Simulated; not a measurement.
# Cs4In6, r2SCAN: a self-consistent calculation at fixed positions

Program: an electronic-structure code (development build), plane waves with its own PAW datasets. The cell matches entry 1525490 of the Crystallography Open Database, at 1.030 times its volume per atom.

## Input

Lengths are in Å, energies in eV and positions fractional. Keys for the starting density, mixing and convergence are left out.

```yaml
crystal:
  lattice:
    - [-3.48911816, 3.48911816, 8.33752808]
    - [3.48911816, -3.48911816, 8.33752808]
    - [3.48911816, 3.48911816, -8.33752808]
  atoms:
    - { symbol: Cs, position: [0.25, 0.75, 0.5] }
    - { symbol: In, position: [0.9941, 0.2891, 0.295] }
    - { symbol: In, position: [0.7109, 0.0059, 0.705] }
    - { symbol: In, position: [0.9941, 0.6991, 0.705] }
    - { symbol: In, position: [0.3009, 0.0059, 0.295] }
    - { symbol: In, position: [0.1398, 0.1398, 0.0] }
    - { symbol: In, position: [0.8602, 0.8602, 0.0] }
    - { symbol: Cs, position: [0.388, 0.388, 0.0] }
    - { symbol: Cs, position: [0.612, 0.612, 0.0] }
    - { symbol: Cs, position: [0.75, 0.25, 0.5] }
kpoints:
  mp_grid: { grid: [3, 3, 4], shift: [0.5, 0.5, 0.0] }
magnetization:
  spin_polarized: false
scf:
  occupations: { method: fermi_dirac }
  lower_state_search: "off"
hamiltonian:
  pseudopotentials: { kind: paw }
  xc: r2scan
basis:
  ecutwfc: 500
```

## Result

- Free energy: -56417.6908 eV per cell, -5641.7691 eV per atom (its zero depends on the PAW datasets)
- Energy extrapolated to zero smearing: -56417.6794 eV per cell
- Valence electrons: 114
- k-points at the start of the run: 14
- Spin: not polarised

Electrons near each atom are the smooth valence density's integral over a sphere (radii in Å: Cs 1.40, In 1.40). The spheres may overlap, only waves up to 11 Å⁻¹ are summed, and the values aren't ionic charges.

| Atom | Electrons |
|---|---|
| Cs 1 | 6.68 |
| In 2 | 11.47 |
| In 3 | 11.47 |
| In 4 | 11.47 |
| In 5 | 11.47 |
| In 6 | 11.42 |
| In 7 | 11.42 |
| Cs 8 | 6.69 |
| Cs 9 | 6.69 |
| Cs 10 | 6.69 |

Long-wave Fourier components of the smooth valence density, as the integral over the cell of the density times exp(-iG·r), in electrons:

| h k l | d, Å | Re | Im |
|---|---|---|---|
| 1 1 -1 | 8.338 | 30.8 | 0.00 |
| 1 0 -1 | 6.437 | 20.6 | -1.10 |
| 0 1 0 | 6.437 | 20.6 | -1.10 |
| 0 1 -1 | 6.437 | 20.6 | 1.10 |
| 1 0 0 | 6.437 | 20.6 | 1.10 |
| 0 0 1 | 4.934 | 9.22 | 0.00 |
| 1 -1 0 | 4.934 | 9.23 | 0.00 |
| 2 1 -2 | 4.348 | 1.85 | -2.78 |
| 1 2 -2 | 4.348 | 1.85 | 2.78 |
| 1 2 -1 | 4.348 | 1.84 | -2.78 |
| 2 1 -1 | 4.348 | 1.84 | 2.78 |
| 0 2 -1 | 4.246 | -3.12 | 0.00 |
| 1 1 -2 | 4.246 | -3.12 | 0.00 |
| 2 0 -1 | 4.246 | -3.12 | 0.00 |

This state isn't known to be the ground state.
